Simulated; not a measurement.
# Cr7GeS16Cd4, PBE +U: a self-consistent calculation at fixed positions

Program: an electronic-structure code (development build), plane waves with its own PAW datasets. The cell is a crystal's, with a point defect. It was generated, and needn't be a real material.

## Input

Lengths are in Å, energies in eV and positions fractional. Keys for the starting density, mixing and convergence are left out.

```yaml
crystal:
  lattice:
    - [-5.295124, 10.474702, 5.061711]
    - [5.184429, -0.092268, 5.135551]
    - [5.049102, 5.09281, 0.043059]
  atoms:
    - { symbol: Cr, position: [0.316396, 0.946099, 0.623237] }
    - { symbol: Cr, position: [0.811574, 0.476944, 0.618507] }
    - { symbol: Cr, position: [0.054168, 0.680186, 0.65247] }
    - { symbol: Cr, position: [0.556839, 0.183672, 0.639907] }
    - { symbol: Cr, position: [0.312245, 0.935892, 0.135954] }
    - { symbol: Cr, position: [0.816861, 0.418658, 0.150701] }
    - { symbol: Ge, position: [0.298538, 0.416247, 0.66255] }
    - { symbol: Cr, position: [0.800024, 0.931681, 0.605989] }
    - { symbol: S, position: [0.203847, 0.601426, 0.375] }
    - { symbol: S, position: [0.691021, 0.128801, 0.368852] }
    - { symbol: S, position: [0.221663, 0.076972, 0.856452] }
    - { symbol: S, position: [0.708108, 0.584327, 0.874575] }
    - { symbol: S, position: [0.196313, 0.570912, 0.842966] }
    - { symbol: S, position: [0.699255, 0.079782, 0.817151] }
    - { symbol: S, position: [0.437319, 0.832131, 0.862432] }
    - { symbol: S, position: [0.925649, 0.349562, 0.888367] }
    - { symbol: S, position: [0.419155, 0.798904, 0.39131] }
    - { symbol: S, position: [0.923712, 0.350152, 0.36606] }
    - { symbol: S, position: [0.425566, 0.271023, 0.854682] }
    - { symbol: S, position: [0.930782, 0.791308, 0.866787] }
    - { symbol: S, position: [0.168988, 0.021447, 0.397486] }
    - { symbol: S, position: [0.68383, 0.527586, 0.398785] }
    - { symbol: S, position: [0.435066, 0.263248, 0.441697] }
    - { symbol: S, position: [0.936816, 0.785075, 0.435114] }
    - { symbol: Cd, position: [0.993898, 0.987026, 0.994585] }
    - { symbol: Cd, position: [0.499145, 0.491779, 0.993156] }
    - { symbol: Cd, position: [0.129037, 0.378986, 0.229222] }
    - { symbol: Cd, position: [0.634229, 0.866884, 0.264967] }
kpoints:
  mp_grid: { grid: [2, 3, 3], shift: [0.5, 0.5, 0.5] }
magnetization:
  spin_polarized: false
scf:
  occupations: { method: cold, width: 0.0138 }
  lower_state_search: "off"
hamiltonian:
  pseudopotentials: { kind: paw }
  xc: pbe
  hubbard:
    projectors: all-electron-ortho-atomic
    sites: [{ species: Cr, l: d, u_eff: 3.81 }]
total_charge: -1
basis:
  ecutwfc: 420
```

## Result

- Free energy: -75362.1167 eV per cell, -2691.5042 eV per atom (its zero depends on the PAW datasets)
- Energy extrapolated to zero smearing: -75362.1162 eV per cell
- Valence electrons: 289
- k-points at the start of the run: 9
- Spin: not polarised

Electrons near each atom are the smooth valence density's integral over a sphere (radii in Å: Cr 1.40, Ge 1.40, S 1.32, Cd 1.40). The spheres may overlap, only waves up to 11 Å⁻¹ are summed, and the values aren't ionic charges.

| Atom | Electrons |
|---|---|
| Cr 1 | 13.36 |
| Cr 2 | 13.29 |
| Cr 3 | 13.54 |
| Cr 4 | 13.65 |
| Cr 5 | 13.48 |
| Cr 6 | 13.72 |
| Ge 7 | 13.25 |
| Cr 8 | 13.29 |
| S 9 | 5.42 |
| S 10 | 5.58 |
| S 11 | 5.56 |
| S 12 | 5.45 |
| S 13 | 5.59 |
| S 14 | 5.38 |
| S 15 | 5.43 |
| S 16 | 5.46 |
| S 17 | 5.37 |
| S 18 | 5.42 |
| S 19 | 5.57 |
| S 20 | 5.50 |
| S 21 | 5.44 |
| S 22 | 5.48 |
| S 23 | 5.48 |
| S 24 | 5.52 |
| Cd 25 | 18.84 |
| Cd 26 | 18.81 |
| Cd 27 | 19.01 |
| Cd 28 | 18.84 |

Eigenvalues of the Hubbard occupation matrices (for one spin):

- Cr 1 3d: 0.08 0.25 0.34 0.83 0.96
- Cr 2 3d: 0.10 0.25 0.39 0.72 0.97
- Cr 3 3d: 0.10 0.26 0.32 0.89 0.94
- Cr 4 3d: 0.09 0.31 0.35 0.82 0.94
- Cr 5 3d: 0.09 0.27 0.36 0.82 0.95
- Cr 6 3d: 0.19 0.31 0.44 0.56 0.96
- Cr 8 3d: 0.10 0.24 0.37 0.75 0.97

Long-wave Fourier components of the smooth valence density, as its integral over the cell times exp(-iG·r), in electrons:

| h k l | d, Å | Re | Im |
|---|---|---|---|
| 1 0 0 | 11.961 | 0.27 | 1.22 |
| 0 1 0 | 6.204 | -1.75 | 1.79 |
| 0 1 1 | 6.166 | -5.38 | -4.04 |
| 1 0 1 | 6.165 | 7.87 | -9.71 |
| 1 -1 0 | 6.038 | -4.51 | -11.2 |
| 2 0 0 | 5.980 | -8.43 | 6.85 |
| 1 1 1 | 5.898 | -7.95 | -7.49 |
| 0 0 1 | 5.831 | -4.09 | 8.52 |
| 2 0 1 | 5.186 | 2.97 | 6.21 |
| 1 -1 -1 | 5.141 | -3.81 | -0.36 |
| 1 1 0 | 5.095 | -9.11 | 3.65 |
| 2 -1 0 | 4.831 | -0.07 | 1.07 |
| 2 1 1 | 4.705 | -0.88 | 7.35 |
| 1 0 -1 | 4.638 | -1.17 | -2.92 |

A later search on this cell and these settings reached a lower state, so the state above isn't the ground state.
